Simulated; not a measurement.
# MoO2K2BrCl3, r2SCAN: a self-consistent calculation at fixed positions

Program: an electronic-structure code (development build), plane waves with its own PAW datasets. The cell is a crystal's, with a point defect. It was generated, and needn't be a real material.

## Input

Lengths are in Å, energies in eV and positions fractional. Keys for the starting density, mixing and convergence are left out.

```yaml
crystal:
  lattice:
    - [-3.732311, 3.67906, 4.568623]
    - [3.79177, -3.630525, 4.577349]
    - [3.633641, 3.531855, -4.52985]
  atoms:
    - { symbol: Mo, position: [0.001407, 0.010879, 0.011542] }
    - { symbol: O, position: [0.169064, 0.187036, 0.992269] }
    - { symbol: O, position: [0.773238, 0.794808, 0.981924] }
    - { symbol: K, position: [0.734784, 0.279862, 0.476595] }
    - { symbol: K, position: [0.311047, 0.790515, 0.51376] }
    - { symbol: Br, position: [0.244746, 0.223391, 0.478532] }
    - { symbol: Cl, position: [0.181715, 0.765771, 0.958361] }
    - { symbol: Cl, position: [0.781005, 0.756227, 0.501667] }
    - { symbol: Cl, position: [0.798701, 0.281516, 0.027076] }
kpoints:
  mp_grid: { grid: [3, 3, 4], shift: [0.0, 0.5, 0.5] }
magnetization:
  spin_polarized: false
scf:
  occupations: { method: fermi_dirac }
  lower_state_search: "off"
hamiltonian:
  pseudopotentials: { kind: paw }
  xc: r2scan
basis:
  ecutwfc: 500
```

## Result

- Free energy: -15241.3610 eV per cell, -1693.4846 eV per atom (its zero depends on the PAW datasets)
- Energy extrapolated to zero smearing: -15241.3470 eV per cell
- Valence electrons: 72
- k-points at the start of the run: 18
- Spin: not polarised

Electrons near each atom are the smooth valence density's integral over a sphere (radii in Å: Mo 1.40, O 0.95, K 1.40, Br 1.40, Cl 1.28). The spheres may overlap, only waves up to 11 Å⁻¹ are summed, and the values aren't ionic charges.

| Atom | Electrons |
|---|---|
| Mo 1 | 13.62 |
| O 2 | 5.81 |
| O 3 | 5.56 |
| K 4 | 7.78 |
| K 5 | 7.79 |
| Br 6 | 6.19 |
| Cl 7 | 6.32 |
| Cl 8 | 6.21 |
| Cl 9 | 6.22 |

Long-wave Fourier components of the smooth valence density, as its integral over the cell times exp(-iG·r), in electrons:

| h k l | d, Å | Re | Im |
|---|---|---|---|
| 0 1 0 | 5.801 | 16.1 | -0.02 |
| 1 0 -1 | 5.727 | 18.2 | 0.64 |
| 1 0 0 | 5.692 | 16.9 | 1.78 |
| 0 1 -1 | 5.631 | 18.0 | -1.10 |
| 1 -1 0 | 5.243 | 8.72 | -2.86 |
| 0 0 1 | 5.103 | 8.20 | -0.49 |
| 1 1 -1 | 4.572 | 9.94 | 1.55 |
| 1 -1 -1 | 3.711 | 13.6 | 2.46 |
| 1 -1 1 | 3.604 | 14.0 | 1.92 |
| 0 2 -1 | 3.448 | 10.9 | -2.65 |
| 2 0 -1 | 3.444 | 11.4 | -7.30 |
| 1 1 0 | 3.434 | 11.1 | -6.80 |
| 1 1 -2 | 3.377 | 11.8 | -4.79 |
| 1 -2 0 | 3.141 | 11.3 | 0.20 |

This state isn't known to be the ground state.
